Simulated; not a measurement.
# Rb3F6Tl, PBE with spin-orbit coupling: a self-consistent calculation at fixed positions

Program: an electronic-structure code (development build), plane waves with its own PAW datasets. The cell is strained, with displaced atoms. It was generated, and needn't be a real material.

## Input

Lengths are in Å, energies in eV and positions fractional. Keys for the starting density, mixing and convergence are left out.

```yaml
crystal:
  lattice:
    - [-0.004687, 6.386844, 0.032078]
    - [6.484781, -0.004687, -0.066147]
    - [3.287809, 3.167917, -4.643797]
  atoms:
    - { symbol: Rb, position: [0.501743, 0.504594, 0.000989] }
    - { symbol: F, position: [0.211459, 0.198247, 0.579662] }
    - { symbol: F, position: [0.799971, 0.799854, 0.388265] }
    - { symbol: Rb, position: [0.751005, 0.240061, 0.50152] }
    - { symbol: Rb, position: [0.260672, 0.746808, 0.486769] }
    - { symbol: F, position: [0.005152, 0.303337, 0.999891] }
    - { symbol: F, position: [0.296478, 0.024691, 0.985539] }
    - { symbol: F, position: [0.985215, 0.696364, 0.021021] }
    - { symbol: F, position: [0.708627, 0.994387, 0.009745] }
    - { symbol: Tl, position: [0.005609, 0.984512, 0.017623] }
kpoints:
  mp_grid: { grid: [4, 4, 4], shift: [0.0, 0.5, 0.5] }
magnetization:
  noncollinear: true
  spin_orbit: true
scf:
  occupations: { method: fermi_dirac }
hamiltonian:
  pseudopotentials: { kind: paw_fr }
  xc: pbe
basis:
  ecutwfc: 420
```

## Result

- Free energy: -26132.8585 eV per cell, -2613.2858 eV per atom (its zero depends on the PAW datasets)
- Energy extrapolated to zero smearing: -26132.8585 eV per cell
- Valence electrons: 82
- k-points at the start of the run: 32
- Spin: spinor wavefunctions, with every site's spin moment under 0.01 μB

Electrons near each atom are the smooth valence density's integral over a sphere (radii in Å: Rb 1.40, F 0.96, Tl 1.40). The spheres may overlap, only waves up to 11 Å⁻¹ are summed, and the values aren't ionic charges.

| Atom | Electrons |
|---|---|
| Rb 1 | 7.44 |
| F 2 | 6.74 |
| F 3 | 6.94 |
| Rb 4 | 7.50 |
| Rb 5 | 7.49 |
| F 6 | 6.77 |
| F 7 | 6.90 |
| F 8 | 6.84 |
| F 9 | 6.80 |
| Tl 10 | 13.46 |

Long-wave Fourier components of the smooth valence density, as its integral over the cell times exp(-iG·r), in electrons:

| h k l | d, Å | Re | Im |
|---|---|---|---|
| 0 1 1 | 5.362 | 17.2 | 0.18 |
| 1 0 0 | 5.281 | 16.4 | 0.06 |
| 0 1 0 | 5.259 | 16.7 | 0.30 |
| 1 0 1 | 5.231 | 18.0 | -1.45 |
| 0 0 1 | 4.626 | 18.5 | -3.22 |
| 1 -1 0 | 4.553 | 10.2 | -0.86 |
| 1 1 1 | 4.547 | 8.02 | 0.06 |
| 1 -1 -1 | 3.280 | 6.25 | -0.03 |
| 1 1 2 | 3.255 | 6.17 | -1.88 |
| 0 2 1 | 3.242 | 34.7 | 2.13 |
| 1 1 0 | 3.231 | 2.85 | 0.75 |
| 1 -1 1 | 3.211 | 6.47 | -2.51 |
| 2 0 1 | 3.193 | 33.7 | -1.35 |
| 0 1 2 | 2.807 | 2.52 | -2.44 |

This state isn't known to be the ground state.
